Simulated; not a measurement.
# SiCaO4Li2, a composed functional: a self-consistent calculation at fixed positions

Program: an electronic-structure code (development build), plane waves with its own PAW datasets. The cell is strained, with displaced atoms. It was generated, and needn't be a real material.

## Input

Lengths are in Å, energies in eV and positions fractional. Keys for the starting density, mixing and convergence are left out.

```yaml
crystal:
  lattice:
    - [-2.537167, 2.50075, 3.263638]
    - [2.492737, -2.514003, 3.239378]
    - [2.518869, 2.495706, -3.273951]
  atoms:
    - { symbol: Si, position: [0.006637, 0.999841, 0.997] }
    - { symbol: Ca, position: [0.504633, 0.500603, 0.009384] }
    - { symbol: O, position: [0.3238, 0.330532, 0.361156] }
    - { symbol: O, position: [0.668709, 0.042158, 0.000854] }
    - { symbol: O, position: [0.953018, 0.956769, 0.629821] }
    - { symbol: O, position: [0.031744, 0.662666, 0.985015] }
    - { symbol: Li, position: [0.742409, 0.243242, 0.493338] }
    - { symbol: Li, position: [0.247175, 0.746992, 0.498233] }
kpoints:
  mp_grid: { grid: [3, 3, 3], shift: [0, 0, 0] }
magnetization:
  spin_polarized: false
scf:
  occupations: { method: gaussian, width: 0.0168 }
hamiltonian:
  pseudopotentials: { kind: paw }
  xc:
    exchange: pbe
    correlation: pbe
    exx: { coeff: 0.33, omega: 0.18 }
basis:
  ecutwfc: 420
```

## Result

The hybrid ran on the mesh above. Its free energy and density were then corrected to a 5×5×5 mesh, by adding the change that a PBE run showed between the two meshes.

- Free energy: -5144.5613 eV per cell, -643.0702 eV per atom (its zero depends on the PAW datasets)
- Valence electrons: 44
- k-points at the start of the run: 14
- Spin: not polarised

Electrons near each atom are the smooth valence density's integral over a sphere (radii in Å: Si 1.40, Ca 1.40, O 0.95, Li 1.40). The spheres may overlap, only waves up to 11 Å⁻¹ are summed, and the values aren't ionic charges.

| Atom | Electrons |
|---|---|
| Si 1 | 7.82 |
| Ca 2 | 8.45 |
| O 3 | 5.94 |
| O 4 | 5.88 |
| O 5 | 5.95 |
| O 6 | 5.91 |
| Li 7 | 3.86 |
| Li 8 | 3.74 |

Long-wave Fourier components of the smooth valence density, as the integral over the cell of the density times exp(-iG·r), in electrons:

| h k l | d, Å | Re | Im |
|---|---|---|---|
| 1 0 -1 | 3.996 | 0.10 | -0.75 |
| 0 1 -1 | 3.970 | 0.42 | -0.69 |
| 1 0 0 | 3.954 | 0.09 | 0.52 |
| 0 1 0 | 3.943 | -0.22 | -0.06 |
| 1 -1 0 | 3.551 | 6.79 | 0.01 |
| 0 0 1 | 3.525 | 7.00 | -0.20 |
| 1 1 -1 | 3.251 | -1.52 | -0.10 |
| 1 -1 -1 | 2.506 | -2.55 | 0.20 |
| 1 -1 1 | 2.498 | -1.85 | -0.95 |
| 2 0 -1 | 2.406 | 8.26 | -12.7 |
| 1 1 -2 | 2.405 | 7.99 | 12.7 |
| 0 2 -1 | 2.390 | 7.54 | -12.3 |
| 1 1 0 | 2.375 | 7.06 | 12.6 |
| 2 -1 -1 | 2.130 | -5.78 | -7.12 |

This state isn't known to be the ground state.
